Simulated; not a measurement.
# Dy4Si2Fe8, a composed functional: a self-consistent calculation at fixed positions

Program: an electronic-structure code (development build), plane waves with its own PAW datasets. The cell is a known structure type with other elements put in, at an estimated volume. It was generated, and needn't be a real material.

## Input

Lengths are in Å, energies in eV and positions fractional. Keys for the starting density, mixing and convergence are left out.

```yaml
crystal:
  lattice:
    - [5.8336, 0.0, 0.0]
    - [0.0, 5.89351, 0.0]
    - [-2.302457, 0.0, 6.966064]
  atoms:
    - { symbol: Dy, position: [0.71526, 0.25, 0.04825] }
    - { symbol: Dy, position: [0.28474, 0.75, 0.95175] }
    - { symbol: Dy, position: [0.77759, 0.25, 0.57195] }
    - { symbol: Dy, position: [0.22241, 0.75, 0.42805] }
    - { symbol: Si, position: [0.2807, 0.25, 0.204] }
    - { symbol: Si, position: [0.7193, 0.75, 0.796] }
    - { symbol: Fe, position: [0.114, 0.25, 0.9362] }
    - { symbol: Fe, position: [0.886, 0.75, 0.0638] }
    - { symbol: Fe, position: [0.0833, 0.25, 0.3663] }
    - { symbol: Fe, position: [0.9167, 0.75, 0.6337] }
    - { symbol: Fe, position: [0.4948, 0.999, 0.26449] }
    - { symbol: Fe, position: [0.5052, 0.499, 0.73551] }
    - { symbol: Fe, position: [0.5052, 0.001, 0.73551] }
    - { symbol: Fe, position: [0.4948, 0.501, 0.26449] }
kpoints:
  mp_grid: { grid: [3, 3, 3], shift: [0.0, 0.0, 0.5] }
magnetization:
  spin_polarized: false
scf:
  occupations: { method: fermi_dirac }
  lower_state_search: "off"
hamiltonian:
  pseudopotentials: { kind: paw }
  xc:
    exchange: { pbe: { weight: 1.0, kappa: 1.268, mu: 0.1507 } }
    correlation: pbesol
basis:
  ecutwfc: 420
```

## Result

- Free energy: -79058.1298 eV per cell, -5647.0093 eV per atom (its zero depends on the PAW datasets)
- Energy extrapolated to zero smearing: -79056.5547 eV per cell
- Valence electrons: 216
- k-points at the start of the run: 10
- Spin: not polarised

Electrons near each atom are the smooth valence density's integral over a sphere (radii in Å: Dy 1.40, Si 1.40, Fe 1.40). The spheres may overlap, only waves up to 11 Å⁻¹ are summed, and the values aren't ionic charges.

| Atom | Electrons |
|---|---|
| Dy 1 | 18.16 |
| Dy 2 | 18.16 |
| Dy 3 | 18.10 |
| Dy 4 | 18.10 |
| Si 5 | 6.47 |
| Si 6 | 6.47 |
| Fe 7 | 15.80 |
| Fe 8 | 15.80 |
| Fe 9 | 15.86 |
| Fe 10 | 15.86 |
| Fe 11 | 16.01 |
| Fe 12 | 16.01 |
| Fe 13 | 16.01 |
| Fe 14 | 16.01 |

Long-wave Fourier components of the smooth valence density, as its integral over the cell times exp(-iG·r), in electrons:

| h k l | d, Å | Re | Im |
|---|---|---|---|
| 0 0 1 | 6.966 | 6.00 | 0.00 |
| 1 0 0 | 5.539 | -13.6 | 0.00 |
| 1 0 -1 | 5.203 | 11.0 | 0.00 |
| 0 1 1 | 4.499 | -9.66 | 0.00 |
| 0 1 -1 | 4.499 | 9.66 | 0.00 |
| 1 1 0 | 4.036 | 24.7 | 0.00 |
| 1 -1 0 | 4.036 | -24.7 | 0.00 |
| 1 1 -1 | 3.901 | -2.23 | 0.00 |
| 1 -1 -1 | 3.901 | 2.23 | 0.00 |
| 1 0 1 | 3.794 | -15.6 | 0.00 |
| 0 0 2 | 3.483 | 3.06 | 0.00 |
| 1 0 -2 | 3.482 | -1.62 | 0.00 |
| 1 1 1 | 3.190 | -10.5 | 0.00 |
| 1 -1 1 | 3.190 | 10.5 | 0.00 |

This state isn't known to be the ground state.
